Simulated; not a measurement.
# Si2Sc2La, PBE: a self-consistent calculation at fixed positions

Program: an electronic-structure code (development build), plane waves with its own PAW datasets. The cell is a known structure type with other elements put in, at an estimated volume. It was generated, and needn't be a real material.

## Input

Lengths are in Å, energies in eV and positions fractional. Keys for the starting density, mixing and convergence are left out.

```yaml
crystal:
  lattice:
    - [0.0, 4.425835, 0.0]
    - [4.425835, 0.0, 0.0]
    - [2.212917, 2.212917, -5.073125]
  atoms:
    - { symbol: Si, position: [0.375, 0.375, 0.25] }
    - { symbol: Si, position: [0.625, 0.625, 0.75] }
    - { symbol: Sc, position: [0.75, 0.25, 0.5] }
    - { symbol: Sc, position: [0.25, 0.75, 0.5] }
    - { symbol: La, position: [0.0, 0.0, 0.0] }
kpoints:
  mp_grid: { grid: [5, 5, 4], shift: [0.0, 0.0, 0.0] }
magnetization:
  spin_polarized: false
scf:
  occupations: { method: fermi_dirac }
  lower_state_search: "off"
hamiltonian:
  pseudopotentials: { kind: paw }
  xc: pbe
basis:
  ecutwfc: 420
```

## Result

- Free energy: -11795.3921 eV per cell, -2359.0784 eV per atom (its zero depends on the PAW datasets)
- Energy extrapolated to zero smearing: -11795.3390 eV per cell
- Valence electrons: 41
- k-points at the start of the run: 33
- Spin: not polarised

Electrons near each atom are the smooth valence density's integral over a sphere (radii in Å: Si 1.40, Sc 1.40, La 1.40). The spheres may overlap, only waves up to 11 Å⁻¹ are summed, and the values aren't ionic charges.

| Atom | Electrons |
|---|---|
| Si 1 | 3.62 |
| Si 2 | 3.62 |
| Sc 3 | 9.93 |
| Sc 4 | 9.93 |
| La 5 | 8.27 |

Long-wave Fourier components of the smooth valence density, as its integral over the cell times exp(-iG·r), in electrons:

| h k l | d, Å | Re | Im |
|---|---|---|---|
| 0 0 1 | 5.073 | -10.3 | 0.00 |
| 0 1 0 | 4.057 | 3.11 | 0.00 |
| 0 1 1 | 4.057 | 3.12 | 0.00 |
| 1 0 0 | 4.057 | 3.11 | 0.00 |
| 1 0 1 | 4.057 | 3.12 | 0.00 |
| 1 1 1 | 3.130 | -6.32 | 0.00 |
| 1 -1 0 | 3.130 | -6.32 | 0.00 |
| 0 1 2 | 2.687 | 4.44 | 0.00 |
| 0 1 -1 | 2.687 | 4.44 | 0.00 |
| 1 0 2 | 2.687 | 4.44 | 0.00 |
| 1 0 -1 | 2.687 | 4.44 | 0.00 |
| 1 1 0 | 2.663 | 14.5 | 0.00 |
| 1 1 2 | 2.663 | 14.5 | 0.00 |
| 1 -1 1 | 2.663 | 14.5 | 0.00 |

This state isn't known to be the ground state.
